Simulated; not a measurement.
# BSi2Pt6, a composed functional: a self-consistent calculation at fixed positions

Program: an electronic-structure code (development build), plane waves with its own PAW datasets. The cell is a known structure type with other elements put in, then strained and with its atoms displaced. It was generated, and needn't be a real material.

## Input

Lengths are in Å, energies in eV and positions fractional. Keys for the starting density, mixing and convergence are left out.

```yaml
crystal:
  lattice:
    - [6.489201, 0.047838, -0.034806]
    - [-3.203172, 5.57508, -0.01531]
    - [-0.016505, -0.017912, 3.040622]
  atoms:
    - { symbol: B, position: [1.3e-05, 0.019335, 0.487358] }
    - { symbol: Si, position: [0.315052, 0.640419, 0.002024] }
    - { symbol: Si, position: [0.661947, 0.331653, 0.976468] }
    - { symbol: Pt, position: [0.593384, 0.979793, 0.466027] }
    - { symbol: Pt, position: [0.38511, 0.400763, 0.51289] }
    - { symbol: Pt, position: [0.998011, 0.624241, 0.502076] }
    - { symbol: Pt, position: [0.253733, 0.995909, 0.004141] }
    - { symbol: Pt, position: [0.761307, 0.748643, 0.971745] }
    - { symbol: Pt, position: [0.993038, 0.208673, 0.975149] }
kpoints:
  mp_grid: { grid: [3, 3, 6], shift: [0.5, 0.0, 0.5] }
magnetization:
  spin_polarized: false
scf:
  occupations: { method: gaussian, width: 0.0119 }
  lower_state_search: "off"
hamiltonian:
  pseudopotentials: { kind: paw }
  xc: { exchange: rpbe, correlation: pbe }
basis:
  ecutwfc: 420
```

## Result

- Free energy: -76655.0873 eV per cell, -8517.2319 eV per atom (its zero depends on the PAW datasets)
- Energy extrapolated to zero smearing: -76655.0872 eV per cell
- Valence electrons: 119
- k-points at the start of the run: 27
- Spin: not polarised

Electrons near each atom are the smooth valence density's integral over a sphere (radii in Å: B 1.15, Si 1.40, Pt 1.40). The spheres may overlap, only waves up to 11 Å⁻¹ are summed, and the values aren't ionic charges.

| Atom | Electrons |
|---|---|
| B 1 | 3.60 |
| Si 2 | 4.26 |
| Si 3 | 3.99 |
| Pt 4 | 17.41 |
| Pt 5 | 17.52 |
| Pt 6 | 17.50 |
| Pt 7 | 17.56 |
| Pt 8 | 17.65 |
| Pt 9 | 17.79 |

Long-wave Fourier components of the smooth valence density, as its integral over the cell times exp(-iG·r), in electrons:

| h k l | d, Å | Re | Im |
|---|---|---|---|
| 1 0 0 | 5.650 | 6.92 | -1.01 |
| 0 1 0 | 5.598 | 10.3 | 4.19 |
| 1 -1 0 | 5.579 | 10.5 | -0.63 |
| 1 1 0 | 3.256 | -20.3 | 2.82 |
| 2 -1 0 | 3.244 | -16.6 | -3.98 |
| 1 -2 0 | 3.215 | -25.9 | 8.31 |
| 0 0 1 | 3.040 | 0.68 | 2.12 |
| 2 0 0 | 2.825 | 5.59 | 3.70 |
| 0 2 0 | 2.799 | 5.02 | -3.16 |
| 2 -2 0 | 2.789 | 2.24 | 6.09 |
| 1 0 -1 | 2.694 | 14.2 | -1.56 |
| 0 1 -1 | 2.685 | 15.0 | 1.05 |
| 1 -1 -1 | 2.673 | 13.8 | -5.64 |
| 1 -1 1 | 2.666 | 13.5 | 2.70 |

This state isn't known to be the ground state.
